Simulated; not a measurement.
# Yb2Sn6, PBE: a self-consistent calculation at fixed positions

Program: an electronic-structure code (development build), plane waves with its own PAW datasets. The cell matches entry 1541117 of the Crystallography Open Database, at 1.035 times its volume per atom.

## Input

Lengths are in Å, energies in eV and positions fractional. Keys for the starting density, mixing and convergence are left out.

```yaml
crystal:
  lattice:
    - [4.91708744, 0.0, 0.0]
    - [0.0, 9.83417489, 0.0]
    - [0.0, 0.0, 4.91708744]
  symmetry: { detect: false, time_reversal: true }
  atoms:
    - { symbol: Yb, position: [0.0, 0.0, 0.0], spin: 1.0 }
    - { symbol: Yb, position: [0.0, 0.5, 0.0], spin: 1.0 }
    - { symbol: Sn, position: [0.0, 0.25, 0.5] }
    - { symbol: Sn, position: [0.0, 0.75, 0.5] }
    - { symbol: Sn, position: [0.5, 0.0, 0.5] }
    - { symbol: Sn, position: [0.5, 0.5, 0.5] }
    - { symbol: Sn, position: [0.5, 0.25, 0.0] }
    - { symbol: Sn, position: [0.5, 0.75, 0.0] }
kpoints:
  mp_grid: { grid: [4, 2, 4], shift: [0.0, 0.5, 0.0] }
magnetization:
  spin_polarized: true
scf:
  occupations: { method: fermi_dirac }
  lower_state_search: "off"
hamiltonian:
  pseudopotentials: { kind: paw }
  xc: pbe
basis:
  ecutwfc: 420
```

## Result

- Free energy: -63738.3362 eV per cell, -7967.2920 eV per atom (its zero depends on the PAW datasets)
- Energy extrapolated to zero smearing: -63738.2398 eV per cell
- Valence electrons: 132
- k-points at the start of the run: 16
- Spin: collinear, with every site's spin moment under 0.01 μB

Electrons near each atom are the smooth valence density's integral over a sphere (radii in Å: Yb 1.40, Sn 1.40). The spheres may overlap, only waves up to 11 Å⁻¹ are summed, and the values aren't ionic charges.

| Atom | Electrons |
|---|---|
| Yb 1 | 21.95 |
| Yb 2 | 21.95 |
| Sn 3 | 12.11 |
| Sn 4 | 12.11 |
| Sn 5 | 12.11 |
| Sn 6 | 12.11 |
| Sn 7 | 12.11 |
| Sn 8 | 12.11 |

Long-wave Fourier components of the smooth valence density, as its integral over the cell times exp(-iG·r), in electrons:

| h k l | d, Å | Re | Im |
|---|---|---|---|
| 0 2 0 | 4.917 | 18.3 | 0.00 |
| 0 0 1 | 4.917 | 18.4 | 0.00 |
| 1 0 0 | 4.917 | 18.4 | 0.00 |
| 0 2 1 | 3.477 | 17.1 | 0.00 |
| 0 2 -1 | 3.477 | 17.1 | 0.00 |
| 1 2 0 | 3.477 | 17.1 | 0.00 |
| 1 -2 0 | 3.477 | 17.1 | 0.00 |
| 1 0 1 | 3.477 | 17.1 | 0.00 |
| 1 0 -1 | 3.477 | 17.1 | 0.00 |
| 1 2 1 | 2.839 | 78.0 | 0.00 |
| 1 2 -1 | 2.839 | 78.0 | 0.00 |
| 1 -2 1 | 2.839 | 78.0 | 0.00 |
| 1 -2 -1 | 2.839 | 78.0 | 0.00 |
| 0 4 0 | 2.458 | 68.8 | 0.00 |

This state isn't known to be the ground state.
